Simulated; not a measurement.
# RbF3V, a composed functional: a self-consistent calculation at fixed positions

Program: an electronic-structure code (development build), plane waves with its own PAW datasets. The cell is strained, with displaced atoms. It was generated, and needn't be a real material.

## Input

Lengths are in Å, energies in eV and positions fractional. Keys for the starting density, mixing and convergence are left out.

```yaml
crystal:
  lattice:
    - [4.051884, 0.001152, -0.053849]
    - [0.001152, 4.177206, -0.031083]
    - [-0.053849, -0.031083, 4.095433]
  atoms:
    - { symbol: Rb, position: [0.009942, 0.996684, 0.970257] }
    - { symbol: F, position: [0.533254, 0.48135, 0.033308] }
    - { symbol: F, position: [0.015481, 0.504232, 0.564858] }
    - { symbol: F, position: [0.501382, 0.018724, 0.519781] }
    - { symbol: V, position: [0.484413, 0.473044, 0.499883], spin: 2.0 }
kpoints:
  mp_grid: { grid: [3, 3, 3], shift: [0, 0, 0] }
magnetization:
  spin_polarized: true
scf:
  occupations: { method: fermi_dirac }
hamiltonian:
  pseudopotentials: { kind: paw }
  xc: { preset: r2scan0, exx: 0.165 }
basis:
  ecutwfc: 500
```

## Result

The hybrid ran on the mesh above. Its free energy and density were then corrected to a 5×4×5 mesh, by adding the change that an r2SCAN run showed between the two meshes.

- Free energy: -8629.0078 eV per cell, -1725.8016 eV per atom (its zero depends on the PAW datasets)
- Valence electrons: 43
- k-points at the start of the run: 14
- Spin: collinear
- Total spin moment of the cell: about 3.0 μB

Electrons near each atom are the smooth valence density's integral over a sphere (radii in Å: Rb 1.40, F 0.96, V 1.40). The spheres may overlap, only waves up to 11 Å⁻¹ are summed, and the values aren't ionic charges. The spin moments are the program's own, from other spheres that don't overlap.

| Atom | Electrons | Spin moment, μB |
|---|---|---|
| Rb 1 | 7.51 | 0.00 |
| F 2 | 6.81 | 0.03 |
| F 3 | 6.82 | 0.03 |
| F 4 | 6.81 | 0.03 |
| V 5 | 12.63 | 2.12 |

Long-wave Fourier components of the smooth valence density, as its integral over the cell times exp(-iG·r), in electrons:

| h k l | d, Å | Re | Im |
|---|---|---|---|
| 0 1 0 | 4.177 | -10.3 | -2.88 |
| 0 0 1 | 4.094 | -10.1 | 3.00 |
| 1 0 0 | 4.051 | -10.3 | -0.58 |
| 0 1 -1 | 2.946 | 6.61 | 0.97 |
| 1 0 -1 | 2.918 | 6.89 | -1.23 |
| 1 1 0 | 2.908 | 6.53 | 2.89 |
| 1 -1 0 | 2.908 | 6.51 | -2.89 |
| 0 1 1 | 2.902 | 6.23 | 1.75 |
| 1 0 1 | 2.842 | 7.61 | 5.39 |
| 1 1 -1 | 2.405 | 10.1 | -0.66 |
| 1 -1 -1 | 2.380 | 9.56 | 1.89 |
| 1 -1 1 | 2.361 | 8.80 | -3.90 |
| 1 1 1 | 2.339 | 9.12 | -6.42 |
| 0 2 0 | 2.088 | 20.3 | 1.88 |

This state isn't known to be the ground state. A hybrid can settle in a wrong state on a partly filled d or f shell, so these values are doubtful.
